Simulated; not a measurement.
# CsIO3, PBE: a self-consistent calculation at fixed positions

Program: an electronic-structure code (development build), plane waves with its own PAW datasets. The cell matches entry 1010900 of the Crystallography Open Database, at 0.998 times its volume per atom.

## Input

Lengths are in Å, energies in eV and positions fractional. Keys for the starting density, mixing and convergence are left out.

```yaml
crystal:
  lattice:
    - [4.658906, 0.0, 0.0]
    - [0.0, 4.658906, 0.0]
    - [0.0, 0.0, 4.658906]
  atoms:
    - { symbol: Cs, position: [0.0, 0.0, 0.0] }
    - { symbol: I, position: [0.5, 0.5, 0.5] }
    - { symbol: O, position: [0.0, 0.0, 0.5] }
    - { symbol: O, position: [0.5, 0.0, 0.0] }
    - { symbol: O, position: [0.0, 0.5, 0.0] }
kpoints:
  mp_grid: { grid: [4, 4, 4], shift: [0.5, 0.5, 0.5] }
magnetization:
  spin_polarized: false
scf:
  occupations: { method: fermi_dirac }
  lower_state_search: "off"
hamiltonian:
  pseudopotentials: { kind: paw }
  xc: pbe
basis:
  ecutwfc: 420
```

## Result

- Free energy: -14873.8219 eV per cell, -2974.7644 eV per atom (its zero depends on the PAW datasets)
- Energy extrapolated to zero smearing: -14873.7125 eV per cell
- Valence electrons: 44
- k-points at the start of the run: 4
- Spin: not polarised

Electrons near each atom are the smooth valence density's integral over a sphere (radii in Å: Cs 1.40, I 1.40, O 0.95). The spheres may overlap, only waves up to 11 Å⁻¹ are summed, and the values aren't ionic charges.

| Atom | Electrons |
|---|---|
| Cs 1 | 6.73 |
| I 2 | 14.70 |
| O 3 | 5.36 |
| O 4 | 5.36 |
| O 5 | 5.36 |

Long-wave Fourier components of the smooth valence density, as its integral over the cell times exp(-iG·r), in electrons:

| h k l | d, Å | Re | Im |
|---|---|---|---|
| 0 0 1 | 4.659 | -2.51 | 0.00 |
| 0 1 0 | 4.659 | -2.51 | 0.00 |
| 1 0 0 | 4.659 | -2.51 | 0.00 |
| 0 1 1 | 3.294 | 9.48 | 0.00 |
| 0 1 -1 | 3.294 | 9.48 | 0.00 |
| 1 0 1 | 3.294 | 9.48 | 0.00 |
| 1 0 -1 | 3.294 | 9.48 | 0.00 |
| 1 1 0 | 3.294 | 9.48 | 0.00 |
| 1 -1 0 | 3.294 | 9.48 | 0.00 |
| 1 1 1 | 2.690 | -19.0 | 0.00 |
| 1 1 -1 | 2.690 | -19.0 | 0.00 |
| 1 -1 1 | 2.690 | -19.0 | 0.00 |
| 1 -1 -1 | 2.690 | -19.0 | 0.00 |
| 0 0 2 | 2.329 | 19.8 | 0.00 |

This state isn't known to be the ground state.
